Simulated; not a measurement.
# SrFe2P2, PBE: a self-consistent calculation at fixed positions

Program: an electronic-structure code (development build), plane waves with its own PAW datasets. The cell is disordered. It was generated, and needn't be a real material.

## Input

Lengths are in Å, energies in eV and positions fractional. Keys for the starting density, mixing and convergence are left out.

```yaml
crystal:
  lattice:
    - [4.49972, 0.668307, 0.162835]
    - [0.181541, 5.047763, -0.304324]
    - [1.27147, -0.154748, 4.26954]
  atoms:
    - { symbol: Sr, position: [0.788529, 0.913736, 0.836397] }
    - { symbol: Fe, position: [0.240666, 0.543399, 0.088139] }
    - { symbol: Fe, position: [0.692058, 0.415605, 0.328149] }
    - { symbol: P, position: [0.07922, 0.354273, 0.656713] }
    - { symbol: P, position: [0.144555, 0.036184, 0.233145] }
kpoints:
  mp_grid: { grid: [4, 4, 4], shift: [0.0, 0.0, 0.0] }
magnetization:
  spin_polarized: false
scf:
  occupations: { method: fermi_dirac }
  lower_state_search: "off"
hamiltonian:
  pseudopotentials: { kind: paw }
  xc: pbe
basis:
  ecutwfc: 420
```

## Result

- Free energy: -14015.0661 eV per cell, -2803.0132 eV per atom (its zero depends on the PAW datasets)
- Energy extrapolated to zero smearing: -14014.9194 eV per cell
- Valence electrons: 52
- k-points at the start of the run: 36
- Spin: not polarised

Electrons near each atom are the smooth valence density's integral over a sphere (radii in Å: Sr 1.40, Fe 1.40, P 1.39). The spheres may overlap, only waves up to 11 Å⁻¹ are summed, and the values aren't ionic charges.

| Atom | Electrons |
|---|---|
| Sr 1 | 8.24 |
| Fe 2 | 15.50 |
| Fe 3 | 15.39 |
| P 4 | 4.56 |
| P 5 | 4.65 |

Long-wave Fourier components of the smooth valence density, as its integral over the cell times exp(-iG·r), in electrons:

| h k l | d, Å | Re | Im |
|---|---|---|---|
| 0 1 0 | 4.923 | -18.1 | -3.06 |
| 1 0 0 | 4.223 | 2.09 | 1.69 |
| 0 0 1 | 4.190 | 7.09 | -13.7 |
| 1 0 1 | 3.640 | 0.44 | -7.91 |
| 1 1 0 | 3.616 | 9.62 | 6.62 |
| 0 1 -1 | 3.452 | 3.46 | -8.03 |
| 1 1 1 | 3.013 | -7.14 | 2.98 |
| 0 1 1 | 2.981 | -6.62 | 22.5 |
| 1 -1 0 | 2.909 | -1.47 | 3.18 |
| 1 -1 1 | 2.848 | -9.35 | 19.5 |
| 1 0 -1 | 2.577 | 2.64 | -15.1 |
| 1 1 -1 | 2.526 | 2.06 | 23.8 |
| 0 2 0 | 2.462 | 15.7 | 7.08 |
| 1 2 0 | 2.361 | -16.2 | -5.05 |

This state isn't known to be the ground state.
